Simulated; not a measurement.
# Cs2Ni2Cl5, a composed functional: a self-consistent calculation at fixed positions

Program: an electronic-structure code (development build), plane waves with its own PAW datasets. The cell is a crystal's, with a point defect. It was generated, and needn't be a real material.

## Input

Lengths are in Å, energies in eV and positions fractional. Keys for the starting density, mixing and convergence are left out.

```yaml
crystal:
  lattice:
    - [7.172544, -0.081678, -0.091422]
    - [-3.657007, 6.194182, 0.009158]
    - [-0.075779, -0.034986, 5.973959]
  atoms:
    - { symbol: Cs, position: [0.340458, 0.66032, 0.756644] }
    - { symbol: Cs, position: [0.671362, 0.351157, 0.258787] }
    - { symbol: Ni, position: [0.995945, 0.005746, 0.009448] }
    - { symbol: Ni, position: [0.991203, 0.007366, 0.474861] }
    - { symbol: Cl, position: [0.14112, 0.294638, 0.240559] }
    - { symbol: Cl, position: [0.829538, 0.115157, 0.776124] }
    - { symbol: Cl, position: [0.832737, 0.681299, 0.734734] }
    - { symbol: Cl, position: [0.143357, 0.843291, 0.253199] }
    - { symbol: Cl, position: [0.277093, 0.135847, 0.744428] }
kpoints:
  mp_grid: { grid: [3, 3, 3], shift: [0.0, 0.5, 0.0] }
magnetization:
  spin_polarized: false
scf:
  occupations: { method: fermi_dirac, width: 0.0692 }
  lower_state_search: "off"
hamiltonian:
  pseudopotentials: { kind: paw }
  xc:
    exchange: { pbe: { weight: 1.0, kappa: 1.001, mu: 0.1333 } }
    correlation: pbesol
basis:
  ecutwfc: 420
```

## Result

- Free energy: -28142.4647 eV per cell, -3126.9405 eV per atom (its zero depends on the PAW datasets)
- Energy extrapolated to zero smearing: -28142.3658 eV per cell
- Valence electrons: 89
- k-points at the start of the run: 14
- Spin: not polarised

Electrons near each atom are the smooth valence density's integral over a sphere (radii in Å: Cs 1.40, Ni 1.38, Cl 1.28). The spheres may overlap, only waves up to 11 Å⁻¹ are summed, and the values aren't ionic charges.

| Atom | Electrons |
|---|---|
| Cs 1 | 6.69 |
| Cs 2 | 6.69 |
| Ni 3 | 17.61 |
| Ni 4 | 17.42 |
| Cl 5 | 6.28 |
| Cl 6 | 6.26 |
| Cl 7 | 6.19 |
| Cl 8 | 6.21 |
| Cl 9 | 6.25 |

Long-wave Fourier components of the smooth valence density, as its integral over the cell times exp(-iG·r), in electrons:

| h k l | d, Å | Re | Im |
|---|---|---|---|
| 1 -1 0 | 6.258 | 35.0 | -1.90 |
| 0 1 0 | 6.152 | 33.3 | -4.94 |
| 1 0 0 | 6.133 | 38.8 | -3.20 |
| 0 0 1 | 5.972 | 0.52 | 2.43 |
| 1 -1 -1 | 4.356 | 6.28 | 1.16 |
| 1 0 -1 | 4.340 | 3.24 | 5.55 |
| 0 1 -1 | 4.311 | 7.40 | -1.14 |
| 1 -1 1 | 4.286 | -6.48 | 1.92 |
| 0 1 1 | 4.259 | -5.73 | -0.24 |
| 1 0 1 | 4.220 | -2.24 | -6.54 |
| 1 -2 0 | 3.596 | 25.1 | 5.72 |
| 2 -1 0 | 3.585 | 33.4 | 1.61 |
| 1 1 0 | 3.525 | 33.1 | -2.30 |
| 2 -2 0 | 3.129 | 13.4 | 1.47 |

This state isn't known to be the ground state.
